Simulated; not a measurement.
# Zn2, PBE: a self-consistent calculation at fixed positions

Program: an electronic-structure code (development build), plane waves with its own PAW datasets. The cell is a known structure type with other elements put in, then strained and with its atoms displaced. It was generated, and needn't be a real material.

## Input

Lengths are in Å, energies in eV and positions fractional. Keys for the starting density, mixing and convergence are left out.

```yaml
crystal:
  lattice:
    - [1.190156, 2.147323, 0.007521]
    - [-1.256574, 2.18567, -0.050838]
    - [0.110058, -0.047164, 4.827478]
  atoms:
    - { symbol: Zn, position: [0.405595, 0.226557, 0.255471] }
    - { symbol: Zn, position: [0.725177, 0.663218, 0.757843] }
kpoints:
  mp_grid: { grid: [8, 8, 4], shift: [0.0, 0.0, 0.0] }
magnetization:
  spin_polarized: false
scf:
  occupations: { method: fermi_dirac }
  lower_state_search: "off"
hamiltonian:
  pseudopotentials: { kind: paw }
  xc: pbe
basis:
  ecutwfc: 420
```

## Result

- Free energy: -6637.6589 eV per cell, -3318.8294 eV per atom (its zero depends on the PAW datasets)
- Energy extrapolated to zero smearing: -6637.6487 eV per cell
- Valence electrons: 24
- k-points at the start of the run: 132
- Spin: not polarised

Electrons near each atom are the smooth valence density's integral over a sphere (radii in Å: Zn 1.40). The spheres may overlap, only waves up to 11 Å⁻¹ are summed, and the values aren't ionic charges.

| Atom | Electrons |
|---|---|
| Zn 1 | 11.71 |
| Zn 2 | 11.71 |

Long-wave Fourier components of the smooth valence density, as its integral over the cell times exp(-iG·r), in electrons:

| h k l | d, Å | Re | Im |
|---|---|---|---|
| 0 0 1 | 4.823 | 0.15 | -0.01 |
| 0 0 2 | 2.411 | -14.7 | 1.23 |
| 1 1 0 | 2.165 | -9.70 | 0.63 |
| 0 1 0 | 2.157 | -2.49 | -0.90 |
| 1 0 0 | 2.101 | -6.46 | 2.81 |
| 0 1 -1 | 2.006 | 11.5 | 4.69 |
| 1 1 -1 | 1.989 | -8.76 | 0.20 |
| 1 1 1 | 1.962 | 8.49 | -0.91 |
| 1 0 1 | 1.948 | -9.40 | 4.57 |
| 0 1 1 | 1.933 | -11.5 | -3.61 |
| 1 0 -1 | 1.905 | 9.48 | -3.67 |
| 0 1 -2 | 1.649 | 2.06 | 0.94 |
| 1 1 -2 | 1.626 | 7.46 | 0.14 |
| 1 0 2 | 1.609 | 4.79 | -2.58 |

This state isn't known to be the ground state.
